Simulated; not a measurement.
# Si4Fe2F4, PBE: a self-consistent calculation at fixed positions

Program: an electronic-structure code (development build), plane waves with its own PAW datasets. The cell is a known structure type with other elements put in, at an estimated volume. It was generated, and needn't be a real material.

## Input

Lengths are in Å, energies in eV and positions fractional. Keys for the starting density, mixing and convergence are left out.

```yaml
crystal:
  lattice:
    - [5.98293, 0.0, 0.0]
    - [0.0, 5.98293, 0.0]
    - [0.0, 0.0, 3.324785]
  atoms:
    - { symbol: Si, position: [0.394, 0.894, 0.0] }
    - { symbol: Si, position: [0.106, 0.394, 0.0] }
    - { symbol: Si, position: [0.606, 0.106, 0.0] }
    - { symbol: Si, position: [0.894, 0.606, 0.0] }
    - { symbol: Fe, position: [0.0, 0.0, 0.0] }
    - { symbol: Fe, position: [0.5, 0.5, 0.0] }
    - { symbol: F, position: [0.183, 0.683, 0.5] }
    - { symbol: F, position: [0.317, 0.183, 0.5] }
    - { symbol: F, position: [0.817, 0.317, 0.5] }
    - { symbol: F, position: [0.683, 0.817, 0.5] }
kpoints:
  mp_grid: { grid: [3, 3, 5], shift: [0.5, 0.5, 0.5] }
magnetization:
  spin_polarized: false
scf:
  occupations: { method: fermi_dirac }
  lower_state_search: "off"
hamiltonian:
  pseudopotentials: { kind: paw }
  xc: pbe
basis:
  ecutwfc: 420
```

## Result

- Free energy: -14719.0398 eV per cell, -1471.9040 eV per atom (its zero depends on the PAW datasets)
- Energy extrapolated to zero smearing: -14718.7819 eV per cell
- Valence electrons: 76
- k-points at the start of the run: 9
- Spin: not polarised

Electrons near each atom are the smooth valence density's integral over a sphere (radii in Å: Si 1.40, Fe 1.40, F 0.96). The spheres may overlap, only waves up to 11 Å⁻¹ are summed, and the values aren't ionic charges.

| Atom | Electrons |
|---|---|
| Si 1 | 3.78 |
| Si 2 | 3.78 |
| Si 3 | 3.78 |
| Si 4 | 3.78 |
| Fe 5 | 15.55 |
| Fe 6 | 15.55 |
| F 7 | 6.63 |
| F 8 | 6.63 |
| F 9 | 6.63 |
| F 10 | 6.63 |

Long-wave Fourier components of the smooth valence density, as its integral over the cell times exp(-iG·r), in electrons:

| h k l | d, Å | Re | Im |
|---|---|---|---|
| 1 1 0 | 4.231 | 17.4 | 0.00 |
| 1 -1 0 | 4.231 | 17.4 | 0.00 |
| 0 0 1 | 3.325 | 7.60 | 0.00 |
| 0 2 0 | 2.991 | 9.47 | 0.00 |
| 2 0 0 | 2.991 | 9.47 | 0.00 |
| 1 2 0 | 2.676 | -12.3 | 0.00 |
| 1 -2 0 | 2.676 | 12.3 | 0.00 |
| 2 1 0 | 2.676 | 12.3 | 0.00 |
| 2 -1 0 | 2.676 | -12.3 | 0.00 |
| 1 1 1 | 2.614 | 22.6 | 0.00 |
| 1 1 -1 | 2.614 | 22.6 | 0.00 |
| 1 -1 1 | 2.614 | 22.6 | 0.00 |
| 1 -1 -1 | 2.614 | 22.6 | 0.00 |
| 0 2 1 | 2.224 | 31.0 | 0.00 |

This state isn't known to be the ground state.
